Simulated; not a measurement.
# Hg10Pd4Zn, LDA: a self-consistent calculation at fixed positions

Program: an electronic-structure code (development build), plane waves with its own PAW datasets. The cell is a crystal's, with a point defect. It was generated, and needn't be a real material.

## Input

Lengths are in Å, energies in eV and positions fractional. Keys for the starting density, mixing and convergence are left out.

```yaml
crystal:
  lattice:
    - [9.819388, -0.006, -0.08143]
    - [-0.006, 9.941869, -0.028306]
    - [-0.026082, -0.009066, 3.112685]
  atoms:
    - { symbol: Hg, position: [0.015054, 0.240954, 0.96432] }
    - { symbol: Hg, position: [0.805635, 0.044345, 0.990258] }
    - { symbol: Hg, position: [0.972474, 0.765371, 0.926917] }
    - { symbol: Hg, position: [0.224552, 0.971453, 0.928392] }
    - { symbol: Hg, position: [0.54814, 0.268196, 0.037553] }
    - { symbol: Hg, position: [0.306958, 0.463451, 0.083796] }
    - { symbol: Hg, position: [0.479226, 0.728662, 0.042593] }
    - { symbol: Hg, position: [0.699855, 0.549069, 0.00116] }
    - { symbol: Pd, position: [0.208078, 0.717765, 0.548067] }
    - { symbol: Pd, position: [0.31809, 0.218831, 0.501152] }
    - { symbol: Pd, position: [0.804712, 0.29413, 0.51577] }
    - { symbol: Pd, position: [0.698565, 0.772436, 0.477631] }
    - { symbol: Hg, position: [0.992055, 0.475357, 0.892545] }
    - { symbol: Hg, position: [0.496011, 0.012617, 0.957175] }
    - { symbol: Zn, position: [0.087885, 0.027599, 0.498927] }
kpoints:
  mp_grid: { grid: [2, 2, 6], shift: [0.0, 0.5, 0.0] }
magnetization:
  spin_polarized: false
scf:
  occupations: { method: fermi_dirac }
  lower_state_search: "off"
hamiltonian:
  pseudopotentials: { kind: paw }
  xc: lda
basis:
  ecutwfc: 420
```

## Result

- Free energy: -165844.3809 eV per cell, -11056.2921 eV per atom (its zero depends on the PAW datasets)
- Energy extrapolated to zero smearing: -165844.2746 eV per cell
- Valence electrons: 284
- k-points at the start of the run: 12
- Spin: not polarised

Electrons near each atom are the smooth valence density's integral over a sphere (radii in Å: Hg 1.40, Pd 1.40, Zn 1.40). The spheres may overlap, only waves up to 11 Å⁻¹ are summed, and the values aren't ionic charges.

| Atom | Electrons |
|---|---|
| Hg 1 | 18.94 |
| Hg 2 | 18.56 |
| Hg 3 | 18.58 |
| Hg 4 | 19.20 |
| Hg 5 | 18.66 |
| Hg 6 | 18.52 |
| Hg 7 | 18.64 |
| Hg 8 | 18.61 |
| Pd 9 | 17.11 |
| Pd 10 | 17.16 |
| Pd 11 | 17.28 |
| Pd 12 | 17.22 |
| Hg 13 | 18.78 |
| Hg 14 | 18.68 |
| Zn 15 | 12.53 |

Long-wave Fourier components of the smooth valence density, as its integral over the cell times exp(-iG·r), in electrons:

| h k l | d, Å | Re | Im |
|---|---|---|---|
| 0 1 0 | 9.942 | 7.61 | -6.44 |
| 1 0 0 | 9.818 | 5.06 | -1.27 |
| 1 -1 0 | 6.990 | -4.78 | -5.12 |
| 1 1 0 | 6.981 | -2.57 | -14.9 |
| 0 2 0 | 4.971 | -20.7 | -5.15 |
| 2 0 0 | 4.909 | -2.22 | 1.52 |
| 1 -2 0 | 4.437 | 4.08 | -18.0 |
| 1 2 0 | 4.433 | 9.22 | -4.21 |
| 2 -1 0 | 4.404 | -19.0 | 1.89 |
| 2 1 0 | 4.399 | 24.8 | -12.2 |
| 2 -2 0 | 3.495 | -18.3 | -3.98 |
| 2 2 0 | 3.491 | -28.4 | 2.07 |
| 0 3 0 | 3.314 | 18.8 | -16.8 |
| 3 0 0 | 3.273 | 10.4 | 3.06 |

This state isn't known to be the ground state.
